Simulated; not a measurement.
# GaNi2Hf, PBE: a self-consistent calculation at fixed positions

Program: an electronic-structure code (development build), plane waves with its own PAW datasets. The cell is a known structure type with other elements put in, at an estimated volume, with no exact symmetry. It was generated, and needn't be a real material.

## Input

Lengths are in Å, energies in eV and positions fractional. Keys for the starting density, mixing and convergence are left out.

```yaml
crystal:
  lattice:
    - [-0.027866, 2.916756, 2.94683]
    - [2.942447, 0.020288, 2.898675]
    - [3.005836, 2.931991, -0.043101]
  atoms:
    - { symbol: Ga, position: [0.025134, 0.975254, 0.00426] }
    - { symbol: Ni, position: [0.250322, 0.249857, 0.236342], spin: 1.51, spin_axis: [0.2745, 0.81037, -0.51763] }
    - { symbol: Ni, position: [0.76861, 0.748909, 0.746088], spin: 1.51, spin_axis: [-0.81752, 0.02737, 0.57525] }
    - { symbol: Hf, position: [0.491382, 0.511197, 0.502187] }
kpoints:
  mp_grid: { grid: [5, 5, 5], shift: [0.5, 0.0, 0.5] }
magnetization:
  noncollinear: true
  spin_orbit: false
scf:
  occupations: { method: fermi_dirac }
hamiltonian:
  pseudopotentials: { kind: paw }
  xc: pbe
basis:
  ecutwfc: 420
```

## Result

The moments were held by a constraint that the input above leaves out: spin_locking {"lock_directions": true}.

- Free energy: -31185.6494 eV per cell, -7796.4123 eV per atom (its zero depends on the PAW datasets)
- Energy extrapolated to zero smearing: -31185.6168 eV per cell
- Valence electrons: 75
- k-points at the start of the run: 63
- Spin: spinor wavefunctions, with every site's spin moment under 0.01 μB

Electrons near each atom are the smooth valence density's integral over a sphere (radii in Å: Ga 1.40, Ni 1.38, Hf 1.40). The spheres may overlap, only waves up to 11 Å⁻¹ are summed, and the values aren't ionic charges.

| Atom | Electrons |
|---|---|
| Ga 1 | 12.62 |
| Ni 2 | 18.16 |
| Ni 3 | 18.16 |
| Hf 4 | 24.49 |

Long-wave Fourier components of the smooth valence density, as the integral over the cell of the density times exp(-iG·r), in electrons:

| h k l | d, Å | Re | Im |
|---|---|---|---|
| 0 0 1 | 3.450 | -8.28 | 0.05 |
| 1 0 0 | 3.427 | -7.56 | -2.67 |
| 1 1 1 | 3.385 | -11.5 | 0.28 |
| 0 1 0 | 3.354 | -9.16 | 2.82 |
| 0 1 1 | 2.987 | -0.87 | -1.91 |
| 1 1 0 | 2.943 | -0.77 | 1.21 |
| 1 0 1 | 2.914 | -0.95 | -0.85 |
| 1 0 -1 | 2.130 | 42.0 | -2.59 |
| 1 1 2 | 2.099 | 41.5 | 0.23 |
| 1 -1 0 | 2.073 | 40.7 | -1.99 |
| 2 1 1 | 2.073 | 40.9 | -2.29 |
| 0 1 -1 | 2.069 | 41.0 | -0.53 |
| 1 2 1 | 2.065 | 40.9 | -0.29 |
| 0 1 2 | 1.816 | -5.43 | 1.57 |
